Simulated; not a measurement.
# O12Fe4Cl4, PBE +U: a self-consistent calculation at fixed positions

Program: an electronic-structure code (development build), plane waves with its own PAW datasets. The cell is a known structure type with other elements put in, at an estimated volume. It was generated, and needn't be a real material.

## Input

Lengths are in Å, energies in eV and positions fractional. Keys for the starting density, mixing and convergence are left out.

```yaml
crystal:
  lattice:
    - [2.67343124, 4.63051737, 0.0]
    - [-5.34686248, 9.26103473, 0.0]
    - [-2.67343124, 1.54350242, 4.508332]
  atoms:
    - { symbol: O, position: [0.665, 0.0425, 0.75] }
    - { symbol: O, position: [0.665, 0.5425, 0.75] }
    - { symbol: O, position: [0.25, 0.4575, 0.75] }
    - { symbol: O, position: [0.25, 0.9575, 0.75] }
    - { symbol: O, position: [0.835, 0.25, 0.75] }
    - { symbol: O, position: [0.835, 0.75, 0.75] }
    - { symbol: O, position: [0.75, 0.0425, 0.25] }
    - { symbol: O, position: [0.75, 0.5425, 0.25] }
    - { symbol: O, position: [0.335, 0.4575, 0.25] }
    - { symbol: O, position: [0.335, 0.9575, 0.25] }
    - { symbol: O, position: [0.165, 0.25, 0.25] }
    - { symbol: O, position: [0.165, 0.75, 0.25] }
    - { symbol: Fe, position: [0.0, 0.0, 0.0] }
    - { symbol: Fe, position: [0.0, 0.5, 0.0] }
    - { symbol: Fe, position: [0.5, 0.0, 0.5] }
    - { symbol: Fe, position: [0.5, 0.5, 0.5] }
    - { symbol: Cl, position: [0.25, 0.25, 0.75] }
    - { symbol: Cl, position: [0.25, 0.75, 0.75] }
    - { symbol: Cl, position: [0.75, 0.25, 0.25] }
    - { symbol: Cl, position: [0.75, 0.75, 0.25] }
kpoints:
  mp_grid: { grid: [4, 3, 4], shift: [0.0, 0.0, 0.5] }
magnetization:
  spin_polarized: true
scf:
  occupations: { method: fermi_dirac }
hamiltonian:
  pseudopotentials: { kind: paw }
  xc: pbe
  hubbard:
    projectors: all-electron-ortho-atomic
    sites: [{ species: Fe, l: d, u_eff: 1.14 }]
basis:
  ecutwfc: 420
```

## Result

- Free energy: -29017.1038 eV per cell, -1450.8552 eV per atom (its zero depends on the PAW datasets)
- Energy extrapolated to zero smearing: -29016.9026 eV per cell
- Valence electrons: 164
- k-points at the start of the run: 24
- Spin: collinear
- Total spin moment of the cell: about 11.1 μB

Electrons near each atom are the smooth valence density's integral over a sphere (radii in Å: O 0.95, Fe 1.40, Cl 1.28). The spheres may overlap, only waves up to 11 Å⁻¹ are summed, and the values aren't ionic charges. The spin moments are the program's own, from other spheres that don't overlap.

| Atom | Electrons | Spin moment, μB |
|---|---|---|
| O 1 | 5.48 | 0.03 |
| O 2 | 5.48 | 0.03 |
| O 3 | 5.48 | 0.03 |
| O 4 | 5.48 | 0.03 |
| O 5 | 5.48 | 0.03 |
| O 6 | 5.48 | 0.03 |
| O 7 | 5.48 | 0.03 |
| O 8 | 5.48 | 0.03 |
| O 9 | 5.48 | 0.03 |
| O 10 | 5.48 | 0.03 |
| O 11 | 5.48 | 0.03 |
| O 12 | 5.48 | 0.03 |
| Fe 13 | 16.19 | 2.77 |
| Fe 14 | 16.19 | 2.77 |
| Fe 15 | 16.19 | 2.77 |
| Fe 16 | 16.19 | 2.77 |
| Cl 17 | 5.90 | -0.26 |
| Cl 18 | 5.90 | -0.26 |
| Cl 19 | 5.90 | -0.26 |
| Cl 20 | 5.90 | -0.26 |

Long-wave Fourier components of the smooth valence density, as its integral over the cell times exp(-iG·r), in electrons:

| h k l | d, Å | Re | Im |
|---|---|---|---|
| 0 2 0 | 3.821 | 46.7 | 0.00 |
| 1 0 -1 | 3.821 | 46.7 | 0.00 |
| 1 2 1 | 3.821 | 46.7 | 0.00 |
| 1 2 -1 | 2.731 | 41.6 | 0.00 |
| 1 0 1 | 2.731 | 41.6 | 0.00 |
| 0 2 2 | 2.731 | 41.6 | 0.00 |
| 1 4 1 | 2.673 | 33.3 | 0.00 |
| 1 -2 -1 | 2.673 | 33.3 | 0.00 |
| 2 2 0 | 2.673 | 33.3 | 0.00 |
| 1 4 0 | 2.300 | 26.5 | 0.00 |
| 1 -2 0 | 2.300 | -26.5 | 0.00 |
| 2 2 1 | 2.300 | 26.6 | 0.00 |
| 2 2 -1 | 2.300 | -26.5 | 0.00 |
| 1 4 2 | 2.300 | -26.5 | 0.00 |

This state isn't known to be the ground state.
